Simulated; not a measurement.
# O6Cu4, PBE: a self-consistent calculation at fixed positions

Program: an electronic-structure code (development build), plane waves with its own PAW datasets. The cell is disordered. It was generated, and needn't be a real material.

## Input

Lengths are in Å, energies in eV and positions fractional. Keys for the starting density, mixing and convergence are left out.

```yaml
crystal:
  lattice:
    - [6.323204, -1.192357, -0.151651]
    - [1.090898, 5.483681, 0.24022]
    - [-0.419688, -0.854638, 6.065686]
  atoms:
    - { symbol: O, position: [0.568759, 0.940744, 0.084288] }
    - { symbol: O, position: [0.207317, 0.341257, 0.777725] }
    - { symbol: Cu, position: [0.813673, 0.337127, 0.282024] }
    - { symbol: Cu, position: [0.923094, 0.873948, 0.569392] }
    - { symbol: O, position: [0.278742, 0.208848, 0.119149] }
    - { symbol: O, position: [0.347294, 0.939669, 0.769424] }
    - { symbol: O, position: [0.402, 0.723935, 0.416112] }
    - { symbol: O, position: [0.379819, 0.166824, 0.480162] }
    - { symbol: Cu, position: [0.635089, 0.471736, 0.784591] }
    - { symbol: Cu, position: [0.093149, 0.744975, 0.067038] }
kpoints:
  mp_grid: { grid: [3, 3, 3], shift: [0.0, 0.5, 0.5] }
magnetization:
  spin_polarized: false
scf:
  occupations: { method: fermi_dirac }
  lower_state_search: "off"
hamiltonian:
  pseudopotentials: { kind: paw }
  xc: pbe
basis:
  ecutwfc: 420
```

## Result

- Free energy: -29869.3180 eV per cell, -2986.9318 eV per atom (its zero depends on the PAW datasets)
- Energy extrapolated to zero smearing: -29869.0867 eV per cell
- Valence electrons: 112
- k-points at the start of the run: 14
- Spin: not polarised

Electrons near each atom are the smooth valence density's integral over a sphere (radii in Å: O 0.95, Cu 1.40). The spheres may overlap, only waves up to 11 Å⁻¹ are summed, and the values aren't ionic charges.

| Atom | Electrons |
|---|---|
| O 1 | 5.12 |
| O 2 | 5.12 |
| Cu 3 | 17.71 |
| Cu 4 | 17.70 |
| O 5 | 5.09 |
| O 6 | 5.08 |
| O 7 | 5.11 |
| O 8 | 5.07 |
| Cu 9 | 17.66 |
| Cu 10 | 17.67 |

Long-wave Fourier components of the smooth valence density, as its integral over the cell times exp(-iG·r), in electrons:

| h k l | d, Å | Re | Im |
|---|---|---|---|
| 1 0 0 | 6.423 | 8.91 | 7.54 |
| 0 0 1 | 6.092 | 0.55 | 1.03 |
| 0 1 0 | 5.564 | -3.96 | 6.57 |
| 1 0 -1 | 4.569 | -2.47 | -0.43 |
| 0 1 -1 | 4.346 | -2.05 | 7.56 |
| 1 0 1 | 4.285 | -1.11 | -24.8 |
| 1 1 0 | 4.210 | 17.9 | 0.41 |
| 1 -1 0 | 4.201 | -2.40 | -32.2 |
| 0 1 1 | 3.906 | -16.0 | 0.41 |
| 1 1 -1 | 3.681 | -0.53 | -0.21 |
| 1 -1 1 | 3.523 | -7.07 | 24.4 |
| 1 -1 -1 | 3.397 | -23.8 | -37.9 |
| 1 1 1 | 3.280 | -4.79 | 0.73 |
| 2 0 0 | 3.212 | -2.83 | 3.07 |

This state isn't known to be the ground state.
